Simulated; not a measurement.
# YKS7Pb5, PBE: a self-consistent calculation at fixed positions

Program: an electronic-structure code (development build), plane waves with its own PAW datasets. The cell is a stack of two films. It was generated, and needn't be a real material.

## Input

Lengths are in Å, energies in eV and positions fractional. Keys for the starting density, mixing and convergence are left out.

```yaml
crystal:
  lattice:
    - [4.147198, -0.008037, 0.000121]
    - [-2.080559, 3.592233, 0.002418]
    - [0.000753, 0.01784, 25.942895]
  atoms:
    - { symbol: "Y", position: [0.664508, 0.151171, 0.181847] }
    - { symbol: K, position: [0.286325, 0.529776, 0.044827] }
    - { symbol: S, position: [0.259339, 0.474096, 0.229906] }
    - { symbol: S, position: [0.031308, 0.81699, 0.12194] }
    - { symbol: Pb, position: [0.758702, 0.971369, 0.320884] }
    - { symbol: Pb, position: [0.072526, 0.56997, 0.450222] }
    - { symbol: Pb, position: [0.429389, 0.281886, 0.597273] }
    - { symbol: Pb, position: [0.77264, 0.958745, 0.739498] }
    - { symbol: Pb, position: [0.051261, 0.480009, 0.870164] }
    - { symbol: S, position: [0.469288, 0.307995, 0.388505] }
    - { symbol: S, position: [0.792236, 0.912698, 0.534498] }
    - { symbol: S, position: [0.114137, 0.622932, 0.666979] }
    - { symbol: S, position: [0.427527, 0.251303, 0.798038] }
    - { symbol: S, position: [0.764789, 0.977635, 0.939524] }
kpoints:
  mp_grid: { grid: [5, 5, 1], shift: [0.0, 0.5, 0.5] }
magnetization:
  spin_polarized: false
scf:
  occupations: { method: fermi_dirac }
  lower_state_search: "off"
hamiltonian:
  pseudopotentials: { kind: paw }
  xc: pbe
basis:
  ecutwfc: 420
```

## Result

- Free energy: -71243.2694 eV per cell, -5088.8050 eV per atom (its zero depends on the PAW datasets)
- Energy extrapolated to zero smearing: -71243.1936 eV per cell
- Valence electrons: 132
- k-points at the start of the run: 13
- Spin: not polarised

Electrons near each atom are the smooth valence density's integral over a sphere (radii in Å: Y 1.40, K 1.40, S 1.32, Pb 1.40). The spheres may overlap, only waves up to 11 Å⁻¹ are summed, and the values aren't ionic charges.

| Atom | Electrons |
|---|---|
| Y 1 | 8.85 |
| K 2 | 7.85 |
| S 3 | 5.43 |
| S 4 | 5.36 |
| Pb 5 | 11.85 |
| Pb 6 | 11.85 |
| Pb 7 | 11.86 |
| Pb 8 | 11.88 |
| Pb 9 | 11.89 |
| S 10 | 5.27 |
| S 11 | 5.20 |
| S 12 | 5.20 |
| S 13 | 5.28 |
| S 14 | 5.18 |

Long-wave Fourier components of the smooth valence density, as its integral over the cell times exp(-iG·r), in electrons:

| h k l | d, Å | Re | Im |
|---|---|---|---|
| 0 0 1 | 25.943 | -9.83 | 3.26 |
| 0 0 2 | 12.971 | -9.21 | 3.13 |
| 0 0 3 | 8.648 | -6.88 | -1.41 |
| 0 0 4 | 6.486 | -8.78 | 0.50 |
| 0 0 5 | 5.189 | 2.02 | 1.48 |
| 0 0 6 | 4.324 | -6.65 | -4.02 |
| 0 0 7 | 3.706 | 7.95 | -30.1 |
| 1 -1 0 | 3.597 | -7.16 | 19.3 |
| 0 1 0 | 3.588 | -2.73 | -5.34 |
| 1 0 0 | 3.585 | 6.09 | 4.73 |
| 1 -1 -1 | 3.563 | -8.57 | 6.00 |
| 1 -1 1 | 3.562 | -1.57 | 13.9 |
| 0 1 1 | 3.555 | -0.28 | -0.94 |
| 0 1 -1 | 3.554 | -4.09 | 4.96 |

This state isn't known to be the ground state.
